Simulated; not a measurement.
# Ga12Hf7, PBE: a self-consistent calculation at fixed positions

Program: an electronic-structure code (development build), plane waves with its own PAW datasets. The cell is a crystal's, with a point defect. It was generated, and needn't be a real material.

## Input

Lengths are in Å, energies in eV and positions fractional. Keys for the starting density, mixing and convergence are left out.

```yaml
crystal:
  lattice:
    - [0.017725, -7.005641, 2.722089]
    - [4.763432, 0.013343, 2.785779]
    - [-4.765074, 0.090069, 8.360159]
  atoms:
    - { symbol: Ga, position: [0.992973, 0.308316, 0.318667] }
    - { symbol: Ga, position: [0.011945, 0.808436, 0.814353] }
    - { symbol: Ga, position: [0.483368, 0.435357, 0.935343] }
    - { symbol: Ga, position: [0.496621, 0.948353, 0.443985] }
    - { symbol: Hf, position: [0.910557, 0.762244, 0.43204] }
    - { symbol: Hf, position: [0.885266, 0.32654, 0.921614] }
    - { symbol: Hf, position: [0.108932, 0.708049, 0.056243] }
    - { symbol: Hf, position: [0.105577, 0.192187, 0.559953] }
    - { symbol: Hf, position: [0.363258, 0.896259, 0.75335] }
    - { symbol: Hf, position: [0.626572, 0.359073, 0.491917] }
    - { symbol: Hf, position: [0.609498, 0.848199, 0.009156] }
    - { symbol: Ga, position: [0.740893, 0.113455, 0.735156] }
    - { symbol: Ga, position: [0.773891, 0.560999, 0.203615] }
    - { symbol: Ga, position: [0.243933, 0.41447, 0.783636] }
    - { symbol: Ga, position: [0.248838, 0.923512, 0.288988] }
    - { symbol: Ga, position: [0.275003, 0.174666, 0.022236] }
    - { symbol: Ga, position: [0.253853, 0.670758, 0.526681] }
    - { symbol: Ga, position: [0.757922, 0.607231, 0.724781] }
    - { symbol: Ga, position: [0.735891, 0.082569, 0.225368] }
kpoints:
  mp_grid: { grid: [3, 4, 2], shift: [0.5, 0.5, 0.5] }
magnetization:
  spin_polarized: false
scf:
  occupations: { method: gaussian, width: 0.0415 }
  lower_state_search: "off"
hamiltonian:
  pseudopotentials: { kind: paw }
  xc: pbe
basis:
  ecutwfc: 420
```

## Result

- Free energy: -155449.8807 eV per cell, -8181.5727 eV per atom (its zero depends on the PAW datasets)
- Energy extrapolated to zero smearing: -155449.8765 eV per cell
- Valence electrons: 338
- k-points at the start of the run: 12
- Spin: not polarised

Electrons near each atom are the smooth valence density's integral over a sphere (radii in Å: Ga 1.40, Hf 1.40). The spheres may overlap, only waves up to 11 Å⁻¹ are summed, and the values aren't ionic charges.

| Atom | Electrons |
|---|---|
| Ga 1 | 12.31 |
| Ga 2 | 12.33 |
| Ga 3 | 12.29 |
| Ga 4 | 12.25 |
| Hf 5 | 23.89 |
| Hf 6 | 23.95 |
| Hf 7 | 23.91 |
| Hf 8 | 23.89 |
| Hf 9 | 23.91 |
| Hf 10 | 23.86 |
| Hf 11 | 23.87 |
| Ga 12 | 12.21 |
| Ga 13 | 12.25 |
| Ga 14 | 12.32 |
| Ga 15 | 12.13 |
| Ga 16 | 12.26 |
| Ga 17 | 12.18 |
| Ga 18 | 12.23 |
| Ga 19 | 12.11 |

Long-wave Fourier components of the smooth valence density, as its integral over the cell times exp(-iG·r), in electrons:

| h k l | d, Å | Re | Im |
|---|---|---|---|
| 0 0 1 | 9.155 | 1.46 | 25.6 |
| 1 0 0 | 7.030 | 23.7 | 10.8 |
| 1 0 1 | 6.653 | 13.2 | -12.7 |
| 0 1 0 | 5.419 | 9.51 | 14.5 |
| 1 0 -1 | 4.895 | -23.2 | 13.3 |
| 0 1 -1 | 4.764 | -17.5 | 19.8 |
| 1 1 0 | 4.746 | -5.74 | -24.9 |
| 0 0 2 | 4.578 | 40.8 | 25.5 |
| 0 1 1 | 4.569 | 2.97 | 11.8 |
| 1 1 1 | 4.532 | -3.18 | 12.9 |
| 1 0 2 | 4.526 | -23.2 | 4.10 |
| 1 1 -1 | 3.953 | -25.6 | -1.54 |
| 1 -1 0 | 3.948 | -32.7 | -18.4 |
| 1 -1 1 | 3.934 | -29.3 | 20.1 |

This state isn't known to be the ground state.
